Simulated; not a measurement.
# Y2Cr2Si5Ga, r2SCAN: a self-consistent calculation at fixed positions

Program: an electronic-structure code (development build), plane waves with its own PAW datasets. The cell is a crystal's, with a point defect. It was generated, and needn't be a real material.

## Input

Lengths are in Å, energies in eV and positions fractional. Keys for the starting density, mixing and convergence are left out.

```yaml
crystal:
  lattice:
    - [6.085237, -0.008723, 0.053873]
    - [-3.050173, 5.257, -0.006303]
    - [0.050126, 0.022168, 5.667559]
  atoms:
    - { symbol: "Y", position: [0.318105, 0.66373, 0.734911] }
    - { symbol: "Y", position: [0.675609, 0.353158, 0.252764] }
    - { symbol: Cr, position: [0.007152, 0.005735, 0.007392] }
    - { symbol: Cr, position: [0.952215, 0.930978, 0.513222] }
    - { symbol: Si, position: [0.207807, 0.370353, 0.238288] }
    - { symbol: Si, position: [0.771511, 0.178263, 0.74265] }
    - { symbol: Si, position: [0.614795, 0.780118, 0.257577] }
    - { symbol: Si, position: [0.818904, 0.60932, 0.7704] }
    - { symbol: Si, position: [0.233707, 0.822359, 0.267662] }
    - { symbol: Ga, position: [0.365572, 0.20219, 0.761565] }
kpoints:
  mp_grid: { grid: [4, 4, 3], shift: [0.5, 0.0, 0.5] }
magnetization:
  spin_polarized: false
scf:
  occupations: { method: methfessel_paxton, width: 0.2574 }
  lower_state_search: "off"
hamiltonian:
  pseudopotentials: { kind: paw }
  xc: r2scan
basis:
  ecutwfc: 500
```

## Result

- Free energy: -21472.2584 eV per cell, -2147.2258 eV per atom (its zero depends on the PAW datasets)
- Energy extrapolated to zero smearing: -21472.2563 eV per cell
- Valence electrons: 83
- k-points at the start of the run: 24
- Spin: not polarised

Electrons near each atom are the smooth valence density's integral over a sphere (radii in Å: Y 1.40, Cr 1.40, Si 1.40, Ga 1.40). The spheres may overlap, only waves up to 11 Å⁻¹ are summed, and the values aren't ionic charges.

| Atom | Electrons |
|---|---|
| Y 1 | 8.83 |
| Y 2 | 8.84 |
| Cr 3 | 13.59 |
| Cr 4 | 13.63 |
| Si 5 | 3.39 |
| Si 6 | 3.35 |
| Si 7 | 3.57 |
| Si 8 | 3.59 |
| Si 9 | 3.36 |
| Ga 10 | 12.30 |

Long-wave Fourier components of the smooth valence density, as its integral over the cell times exp(-iG·r), in electrons:

| h k l | d, Å | Re | Im |
|---|---|---|---|
| 0 0 1 | 5.667 | -0.12 | 9.13 |
| 1 -1 0 | 5.272 | 20.7 | -10.0 |
| 1 0 0 | 5.258 | 9.55 | -3.93 |
| 0 1 0 | 5.253 | 16.2 | -3.25 |
| 1 0 1 | 3.892 | 14.0 | -8.12 |
| 1 -1 1 | 3.882 | 1.64 | 3.55 |
| 0 1 1 | 3.867 | 2.28 | -2.89 |
| 1 -1 -1 | 3.838 | 0.86 | -3.23 |
| 0 1 -1 | 3.837 | 0.19 | -9.82 |
| 1 0 -1 | 3.818 | -12.9 | 0.76 |
| 2 -1 0 | 3.042 | 19.9 | 2.90 |
| 1 -2 0 | 3.039 | 33.7 | -1.21 |
| 1 1 0 | 3.031 | 17.5 | 8.32 |
| 0 0 2 | 2.833 | -4.80 | -1.56 |

This state isn't known to be the ground state.
